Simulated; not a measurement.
# ClH3P2, a composed functional: a self-consistent calculation at fixed positions

Program: an electronic-structure code (development build), plane waves with its own PAW datasets. The cell is a known structure type with other elements put in, at an estimated volume. It was generated, and needn't be a real material.

## Input

Lengths are in Å, energies in eV and positions fractional. Keys for the starting density, mixing and convergence are left out.

```yaml
crystal:
  lattice:
    - [1.937691, 3.356179, 0.0]
    - [-1.937691, 3.356179, 0.0]
    - [0.0, 0.0, 6.57174]
  atoms:
    - { symbol: Cl, position: [0.0, 0.0, 0.5] }
    - { symbol: H, position: [0.3333, 0.3334, 0.1455] }
    - { symbol: H, position: [0.6667, 0.6666, 0.8545] }
    - { symbol: H, position: [0.0, 0.0, 0.0] }
    - { symbol: P, position: [0.3333, 0.3334, 0.80057] }
    - { symbol: P, position: [0.6667, 0.6666, 0.19943] }
kpoints:
  mp_grid: { grid: [5, 5, 3], shift: [0.0, 0.0, 0.0] }
magnetization:
  spin_polarized: false
scf:
  occupations: { method: gaussian, width: 0.1005 }
  lower_state_search: "off"
hamiltonian:
  pseudopotentials: { kind: paw }
  xc: { exchange: r2scan, correlation: pbe }
basis:
  ecutwfc: 500
```

## Result

- Free energy: -2641.7802 eV per cell, -440.2967 eV per atom (its zero depends on the PAW datasets)
- Energy extrapolated to zero smearing: -2641.7696 eV per cell
- Valence electrons: 20
- k-points at the start of the run: 24
- Spin: not polarised

Electrons near each atom are the smooth valence density's integral over a sphere (radii in Å: Cl 1.28, H 0.66, P 1.39). The spheres may overlap, only waves up to 11 Å⁻¹ are summed, and the values aren't ionic charges.

| Atom | Electrons |
|---|---|
| Cl 1 | 6.07 |
| H 2 | 0.49 |
| H 3 | 0.49 |
| H 4 | 0.46 |
| P 5 | 3.72 |
| P 6 | 3.72 |

Long-wave Fourier components of the smooth valence density, as its integral over the cell times exp(-iG·r), in electrons:

| h k l | d, Å | Re | Im |
|---|---|---|---|
| 0 0 1 | 6.572 | -1.60 | 0.00 |
| 0 1 0 | 3.356 | 2.03 | 0.00 |
| 1 0 0 | 3.356 | 2.03 | 0.00 |
| 1 1 0 | 3.356 | 2.03 | 0.00 |
| 0 0 2 | 3.286 | 1.15 | 0.00 |
| 0 1 1 | 2.989 | -2.02 | 0.00 |
| 0 1 -1 | 2.989 | -5.39 | 0.00 |
| 1 0 1 | 2.989 | -2.02 | 0.00 |
| 1 0 -1 | 2.989 | -5.39 | 0.00 |
| 1 1 1 | 2.989 | -5.39 | 0.00 |
| 1 1 -1 | 2.989 | -2.02 | 0.00 |
| 0 1 2 | 2.348 | 3.34 | 0.00 |
| 0 1 -2 | 2.348 | 3.31 | 0.00 |
| 1 0 2 | 2.348 | 3.34 | 0.00 |

This state isn't known to be the ground state.
